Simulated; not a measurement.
# Te6Ga6, PBE: a self-consistent calculation at fixed positions

Program: an electronic-structure code (development build), plane waves with its own PAW datasets. The cell is a crystal's, with a point defect. It was generated, and needn't be a real material.

## Input

Lengths are in Å, energies in eV and positions fractional. Keys for the starting density, mixing and convergence are left out.

```yaml
crystal:
  lattice:
    - [-0.028304, 4.040994, -0.009014]
    - [8.780507, -2.08091, -0.001863]
    - [-2.619823, 0.040496, -10.074943]
  atoms:
    - { symbol: Te, position: [0.454114, 0.914481, 0.168464] }
    - { symbol: Te, position: [0.548123, 0.080373, 0.831062] }
    - { symbol: Te, position: [0.141933, 0.304178, 0.543415] }
    - { symbol: Te, position: [0.846585, 0.684876, 0.436773] }
    - { symbol: Te, position: [0.774583, 0.526347, 0.214461] }
    - { symbol: Ga, position: [0.229575, 0.48365, 0.805342] }
    - { symbol: Ga, position: [0.417924, 0.879753, 0.418569] }
    - { symbol: Ga, position: [0.568237, 0.130755, 0.583747] }
    - { symbol: Te, position: [0.146396, 0.305333, 0.164772] }
    - { symbol: Ga, position: [0.832961, 0.660379, 0.809459] }
    - { symbol: Ga, position: [0.848398, 0.73287, 0.0733] }
    - { symbol: Ga, position: [0.094278, 0.273764, 0.917539] }
kpoints:
  mp_grid: { grid: [5, 2, 2], shift: [0.5, 0.0, 0.5] }
magnetization:
  spin_polarized: false
scf:
  occupations: { method: fermi_dirac }
  lower_state_search: "off"
hamiltonian:
  pseudopotentials: { kind: paw }
  xc: pbe
basis:
  ecutwfc: 420
```

## Result

- Free energy: -64575.7363 eV per cell, -5381.3114 eV per atom (its zero depends on the PAW datasets)
- Energy extrapolated to zero smearing: -64575.6522 eV per cell
- Valence electrons: 174
- k-points at the start of the run: 10
- Spin: not polarised

Electrons near each atom are the smooth valence density's integral over a sphere (radii in Å: Te 1.40, Ga 1.40). The spheres may overlap, only waves up to 11 Å⁻¹ are summed, and the values aren't ionic charges.

| Atom | Electrons |
|---|---|
| Te 1 | 14.19 |
| Te 2 | 14.17 |
| Te 3 | 14.16 |
| Te 4 | 14.35 |
| Te 5 | 14.44 |
| Ga 6 | 12.02 |
| Ga 7 | 12.05 |
| Ga 8 | 12.06 |
| Te 9 | 14.21 |
| Ga 10 | 11.84 |
| Ga 11 | 12.11 |
| Ga 12 | 12.20 |

Long-wave Fourier components of the smooth valence density, as the integral over the cell of the density times exp(-iG·r), in electrons:

| h k l | d, Å | Re | Im |
|---|---|---|---|
| 0 0 1 | 10.077 | 6.53 | -5.24 |
| 0 1 0 | 8.485 | -9.33 | -2.83 |
| 0 1 -1 | 7.481 | -30.7 | -2.46 |
| 0 1 1 | 5.812 | 14.7 | 0.01 |
| 0 0 2 | 5.038 | -4.18 | 0.90 |
| 0 1 -2 | 4.906 | 28.1 | -0.11 |
| 0 2 -1 | 4.317 | -26.3 | -0.74 |
| 0 2 0 | 4.243 | -18.1 | -3.61 |
| 1 -1 0 | 3.942 | -6.90 | 1.01 |
| 0 1 2 | 3.922 | 0.15 | -6.43 |
| 1 0 0 | 3.920 | 3.04 | 3.29 |
| 1 -1 1 | 3.752 | 0.08 | 2.41 |
| 0 2 -2 | 3.740 | -52.7 | -1.08 |
| 1 0 -1 | 3.721 | 4.80 | 1.75 |

This state isn't known to be the ground state.
